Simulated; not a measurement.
# Be4Li4Ge4, r2SCAN: a self-consistent calculation at fixed positions

Program: an electronic-structure code (development build), plane waves with its own PAW datasets. The cell is a known structure type with other elements put in, at an estimated volume. It was generated, and needn't be a real material.

## Input

Lengths are in Å, energies in eV and positions fractional. Keys for the starting density, mixing and convergence are left out.

```yaml
crystal:
  lattice:
    - [4.983153, 0.0, 0.0]
    - [0.0, 5.224628, 0.0]
    - [1.336396, 0.0, 5.227503]
  atoms:
    - { symbol: Be, position: [0.68802, 0.39152, 0.392] }
    - { symbol: Be, position: [0.81198, 0.89152, 0.108] }
    - { symbol: Be, position: [0.31198, 0.60848, 0.608] }
    - { symbol: Be, position: [0.18802, 0.10848, 0.892] }
    - { symbol: Li, position: [0.23485, 0.54156, 0.08928] }
    - { symbol: Li, position: [0.26515, 0.04156, 0.41072] }
    - { symbol: Li, position: [0.76515, 0.45844, 0.91072] }
    - { symbol: Li, position: [0.73485, 0.95844, 0.58928] }
    - { symbol: Ge, position: [0.95138, 0.19521, 0.1993] }
    - { symbol: Ge, position: [0.54862, 0.69521, 0.3007] }
    - { symbol: Ge, position: [0.04862, 0.80479, 0.8007] }
    - { symbol: Ge, position: [0.45138, 0.30479, 0.6993] }
kpoints:
  mp_grid: { grid: [4, 4, 4], shift: [0.0, 0.5, 0.5] }
magnetization:
  spin_polarized: false
scf:
  occupations: { method: gaussian, width: 0.0397 }
  lower_state_search: "off"
hamiltonian:
  pseudopotentials: { kind: paw }
  xc: r2scan
basis:
  ecutwfc: 500
```

## Result

- Free energy: -18390.8297 eV per cell, -1532.5691 eV per atom (its zero depends on the PAW datasets)
- Energy extrapolated to zero smearing: -18390.8285 eV per cell
- Valence electrons: 76
- k-points at the start of the run: 16
- Spin: not polarised

Electrons near each atom are the smooth valence density's integral over a sphere (radii in Å: Be 1.31, Li 1.40, Ge 1.40). The spheres may overlap, only waves up to 11 Å⁻¹ are summed, and the values aren't ionic charges.

| Atom | Electrons |
|---|---|
| Be 1 | 3.69 |
| Be 2 | 3.69 |
| Be 3 | 3.69 |
| Be 4 | 3.69 |
| Li 5 | 3.32 |
| Li 6 | 3.32 |
| Li 7 | 3.32 |
| Li 8 | 3.32 |
| Ge 9 | 13.94 |
| Ge 10 | 13.94 |
| Ge 11 | 13.94 |
| Ge 12 | 13.94 |

Long-wave Fourier components of the smooth valence density, as its integral over the cell times exp(-iG·r), in electrons:

| h k l | d, Å | Re | Im |
|---|---|---|---|
| 1 0 1 | 4.087 | 26.4 | 0.00 |
| 0 1 1 | 3.695 | -0.02 | 0.00 |
| 0 1 -1 | 3.695 | -0.02 | 0.00 |
| 1 1 0 | 3.546 | 14.1 | 0.00 |
| 1 -1 0 | 3.546 | 14.1 | 0.00 |
| 1 1 1 | 3.219 | -30.3 | 0.00 |
| 1 -1 1 | 3.219 | 30.3 | 0.00 |
| 1 0 -1 | 3.176 | 4.23 | 0.00 |
| 1 1 -1 | 2.714 | 34.7 | 0.00 |
| 1 -1 -1 | 2.714 | -34.7 | 0.00 |
| 0 0 2 | 2.614 | -25.3 | 0.00 |
| 0 2 0 | 2.612 | -21.4 | 0.00 |
| 2 0 0 | 2.414 | 20.2 | 0.00 |
| 0 1 2 | 2.338 | -16.3 | 0.00 |

This state isn't known to be the ground state.
